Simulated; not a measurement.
# Cu6P2Se8, PBE: a self-consistent calculation at fixed positions

Program: an electronic-structure code (development build), plane waves with its own PAW datasets. The cell is strained, with displaced atoms. It was generated, and needn't be a real material.

## Input

Lengths are in Å, energies in eV and positions fractional. Keys for the starting density, mixing and convergence are left out.

```yaml
crystal:
  lattice:
    - [7.84321, -0.025861, 0.128876]
    - [-0.02238, 6.847062, 0.181447]
    - [0.106841, 0.17382, 6.631019]
  atoms:
    - { symbol: Cu, position: [0.011439, 0.170038, 0.508377] }
    - { symbol: Cu, position: [0.521312, 0.856837, 0.964765] }
    - { symbol: Cu, position: [0.259526, 0.325828, 0.017227] }
    - { symbol: Cu, position: [0.272078, 0.673194, 0.481857] }
    - { symbol: Cu, position: [0.735251, 0.349968, 0.035637] }
    - { symbol: Cu, position: [0.765133, 0.638142, 0.534301] }
    - { symbol: P, position: [0.031411, 0.844042, 0.022657] }
    - { symbol: P, position: [0.495286, 0.176867, 0.46221] }
    - { symbol: Se, position: [0.007719, 0.82911, 0.364943] }
    - { symbol: Se, position: [0.48315, 0.191886, 0.857636] }
    - { symbol: Se, position: [0.017014, 0.145701, 0.906745] }
    - { symbol: Se, position: [0.518081, 0.821201, 0.386843] }
    - { symbol: Se, position: [0.238686, 0.315416, 0.415613] }
    - { symbol: Se, position: [0.210119, 0.648258, 0.908636] }
    - { symbol: Se, position: [0.750738, 0.323221, 0.330236] }
    - { symbol: Se, position: [0.755113, 0.647545, 0.878805] }
kpoints:
  mp_grid: { grid: [3, 3, 3], shift: [0.5, 0.5, 0.5] }
magnetization:
  spin_polarized: false
scf:
  occupations: { method: fermi_dirac, width: 0.0427 }
  lower_state_search: "off"
hamiltonian:
  pseudopotentials: { kind: paw }
  xc: pbe
basis:
  ecutwfc: 420
```

## Result

- Free energy: -85013.7589 eV per cell, -5313.3599 eV per atom (its zero depends on the PAW datasets)
- Energy extrapolated to zero smearing: -85013.7535 eV per cell
- Valence electrons: 252
- k-points at the start of the run: 14
- Spin: not polarised

Electrons near each atom are the smooth valence density's integral over a sphere (radii in Å: Cu 1.40, P 1.39, Se 1.40). The spheres may overlap, only waves up to 11 Å⁻¹ are summed, and the values aren't ionic charges.

| Atom | Electrons |
|---|---|
| Cu 1 | 18.64 |
| Cu 2 | 18.31 |
| Cu 3 | 18.69 |
| Cu 4 | 18.51 |
| Cu 5 | 19.14 |
| Cu 6 | 18.51 |
| P 7 | 4.93 |
| P 8 | 4.41 |
| Se 9 | 15.12 |
| Se 10 | 15.08 |
| Se 11 | 15.15 |
| Se 12 | 15.02 |
| Se 13 | 15.34 |
| Se 14 | 15.23 |
| Se 15 | 15.50 |
| Se 16 | 15.12 |

Long-wave Fourier components of the smooth valence density, as the integral over the cell of the density times exp(-iG·r), in electrons:

| h k l | d, Å | Re | Im |
|---|---|---|---|
| 1 0 0 | 7.840 | 1.81 | -1.47 |
| 0 1 0 | 6.840 | -17.2 | -4.98 |
| 0 0 1 | 6.621 | 3.48 | -3.87 |
| 1 -1 0 | 5.174 | 6.56 | 10.4 |
| 1 0 1 | 5.143 | -21.3 | -0.52 |
| 1 1 0 | 5.134 | -4.90 | -24.3 |
| 1 0 -1 | 4.979 | -23.5 | 8.15 |
| 0 1 1 | 4.888 | -6.01 | -21.7 |
| 0 1 -1 | 4.636 | 5.37 | -24.5 |
| 1 1 1 | 4.183 | -9.89 | -8.38 |
| 1 -1 -1 | 4.114 | -14.0 | -17.2 |
| 1 -1 1 | 4.041 | -10.0 | 1.73 |
| 1 1 -1 | 3.942 | -11.6 | 24.6 |
| 2 0 0 | 3.920 | -26.0 | -12.0 |

This state isn't known to be the ground state.
